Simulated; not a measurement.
# Cl8Pa2, revPBE: a self-consistent calculation at fixed positions

Program: an electronic-structure code (development build), plane waves with its own PAW datasets. The cell is a known structure type with other elements put in, at an estimated volume, with no exact symmetry. It was generated, and needn't be a real material.

## Input

Lengths are in Å, energies in eV and positions fractional. Keys for the starting density, mixing and convergence are left out.

```yaml
crystal:
  lattice:
    - [-4.24316341, 4.21183986, 3.79602174]
    - [4.18170273, -4.21953449, 3.73581674]
    - [4.24244875, 4.21881983, -3.8046378]
  atoms:
    - { symbol: Cl, position: [0.37288, 0.804348, 0.57651] }
    - { symbol: Cl, position: [0.802366, 0.747234, 0.439628] }
    - { symbol: Cl, position: [0.741907, 0.805448, 0.943837] }
    - { symbol: Cl, position: [0.794704, 0.33951, 0.043069] }
    - { symbol: Cl, position: [0.652756, 0.216303, 0.442011] }
    - { symbol: Cl, position: [0.204368, 0.644663, 0.94175] }
    - { symbol: Cl, position: [0.237929, 0.175881, 0.040231] }
    - { symbol: Cl, position: [0.186879, 0.264382, 0.543526] }
    - { symbol: Pa, position: [0.109222, 0.86501, 0.238158] }
    - { symbol: Pa, position: [0.856958, 0.105971, 0.744147] }
kpoints:
  mp_grid: { grid: [3, 3, 3], shift: [0.0, 0.0, 0.5] }
magnetization:
  spin_polarized: false
scf:
  occupations: { method: fermi_dirac }
  lower_state_search: "off"
hamiltonian:
  pseudopotentials: { kind: paw }
  xc: revpbe
basis:
  ecutwfc: 420
```

## Result

- Free energy: -35997.7295 eV per cell, -3599.7729 eV per atom (its zero depends on the PAW datasets)
- Energy extrapolated to zero smearing: -35997.4410 eV per cell
- Valence electrons: 82
- k-points at the start of the run: 14
- Spin: not polarised

Electrons near each atom are the smooth valence density's integral over a sphere (radii in Å: Cl 1.28, Pa 1.40). The spheres may overlap, only waves up to 11 Å⁻¹ are summed, and the values aren't ionic charges.

| Atom | Electrons |
|---|---|
| Cl 1 | 6.25 |
| Cl 2 | 6.29 |
| Cl 3 | 6.30 |
| Cl 4 | 6.29 |
| Cl 5 | 6.23 |
| Cl 6 | 6.25 |
| Cl 7 | 6.28 |
| Cl 8 | 6.24 |
| Pa 9 | 9.61 |
| Pa 10 | 9.68 |

Long-wave Fourier components of the smooth valence density, as its integral over the cell times exp(-iG·r), in electrons:

| h k l | d, Å | Re | Im |
|---|---|---|---|
| 1 -1 0 | 5.959 | 0.08 | 1.54 |
| 0 0 1 | 5.958 | 0.85 | 1.18 |
| 1 0 -1 | 5.660 | 12.3 | 0.77 |
| 0 1 -1 | 5.622 | -9.61 | -0.05 |
| 1 0 0 | 5.611 | 13.0 | 2.09 |
| 0 1 0 | 5.569 | 13.7 | 0.90 |
| 1 -1 1 | 4.215 | -19.9 | -2.37 |
| 1 -1 -1 | 4.212 | 19.0 | 0.01 |
| 1 1 -1 | 3.765 | 1.12 | -0.06 |
| 1 0 -2 | 3.390 | 2.50 | -0.38 |
| 2 -1 -1 | 3.388 | -2.29 | 0.15 |
| 0 1 -2 | 3.383 | -1.32 | -1.01 |
| 2 -1 0 | 3.379 | 2.51 | -1.33 |
| 1 -2 1 | 3.364 | 0.26 | 0.13 |

This state isn't known to be the ground state.
